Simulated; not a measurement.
# Cd4P6Br2, PBE: a self-consistent calculation at fixed positions

Program: an electronic-structure code (development build), plane waves with its own PAW datasets. The cell is strained, with displaced atoms. It was generated, and needn't be a real material.

## Input

Lengths are in Å, energies in eV and positions fractional. Keys for the starting density, mixing and convergence are left out.

```yaml
crystal:
  lattice:
    - [3.930046, 4.58565, -0.015175]
    - [4.036862, -4.680583, -0.029273]
    - [1.369531, -0.027332, -7.58062]
  atoms:
    - { symbol: Cd, position: [0.154385, 0.851931, 0.998641] }
    - { symbol: Cd, position: [0.851289, 0.153606, 0.502712] }
    - { symbol: Cd, position: [0.648435, 0.357087, 0.917291] }
    - { symbol: Cd, position: [0.354604, 0.657273, 0.420538] }
    - { symbol: P, position: [0.165474, 0.090154, 0.687221] }
    - { symbol: P, position: [0.098228, 0.165133, 0.187438] }
    - { symbol: P, position: [0.043452, 0.469558, 0.998521] }
    - { symbol: P, position: [0.450042, 0.042916, 0.495481] }
    - { symbol: P, position: [0.421586, 0.347612, 0.211392] }
    - { symbol: P, position: [0.346577, 0.419273, 0.710723] }
    - { symbol: Br, position: [0.616293, 0.87706, 0.933762] }
    - { symbol: Br, position: [0.859206, 0.619616, 0.436496] }
kpoints:
  mp_grid: { grid: [3, 3, 3], shift: [0.0, 0.5, 0.5] }
magnetization:
  spin_polarized: false
scf:
  occupations: { method: fermi_dirac }
  lower_state_search: "off"
hamiltonian:
  pseudopotentials: { kind: paw }
  xc: pbe
basis:
  ecutwfc: 420
```

## Result

- Free energy: -43120.0614 eV per cell, -3593.3384 eV per atom (its zero depends on the PAW datasets)
- Energy extrapolated to zero smearing: -43120.0600 eV per cell
- Valence electrons: 124
- k-points at the start of the run: 14
- Spin: not polarised

Electrons near each atom are the smooth valence density's integral over a sphere (radii in Å: Cd 1.40, P 1.39, Br 1.40). The spheres may overlap, only waves up to 11 Å⁻¹ are summed, and the values aren't ionic charges.

| Atom | Electrons |
|---|---|
| Cd 1 | 18.83 |
| Cd 2 | 18.79 |
| Cd 3 | 18.78 |
| Cd 4 | 18.76 |
| P 5 | 4.72 |
| P 6 | 4.65 |
| P 7 | 4.48 |
| P 8 | 4.55 |
| P 9 | 4.52 |
| P 10 | 4.48 |
| Br 11 | 6.06 |
| Br 12 | 6.05 |

Long-wave Fourier components of the smooth valence density, as its integral over the cell times exp(-iG·r), in electrons:

| h k l | d, Å | Re | Im |
|---|---|---|---|
| 0 0 1 | 7.573 | -0.25 | 0.81 |
| 0 1 0 | 6.048 | -0.68 | -3.80 |
| 1 0 0 | 5.915 | -1.94 | -4.71 |
| 0 1 1 | 5.095 | 10.7 | 5.60 |
| 1 0 1 | 5.005 | -11.0 | -6.15 |
| 1 -1 0 | 4.632 | -14.3 | -0.85 |
| 0 1 -1 | 4.426 | -11.4 | 0.96 |
| 1 0 -1 | 4.380 | 10.7 | -1.39 |
| 1 -1 -1 | 3.957 | -10.6 | -44.9 |
| 1 -1 1 | 3.946 | 11.1 | -44.7 |
| 1 1 0 | 3.915 | 48.6 | -3.42 |
| 0 0 2 | 3.786 | 49.1 | 25.7 |
| 1 1 1 | 3.771 | -0.57 | 1.76 |
| 0 1 2 | 3.439 | 0.56 | -7.55 |

This state isn't known to be the ground state.
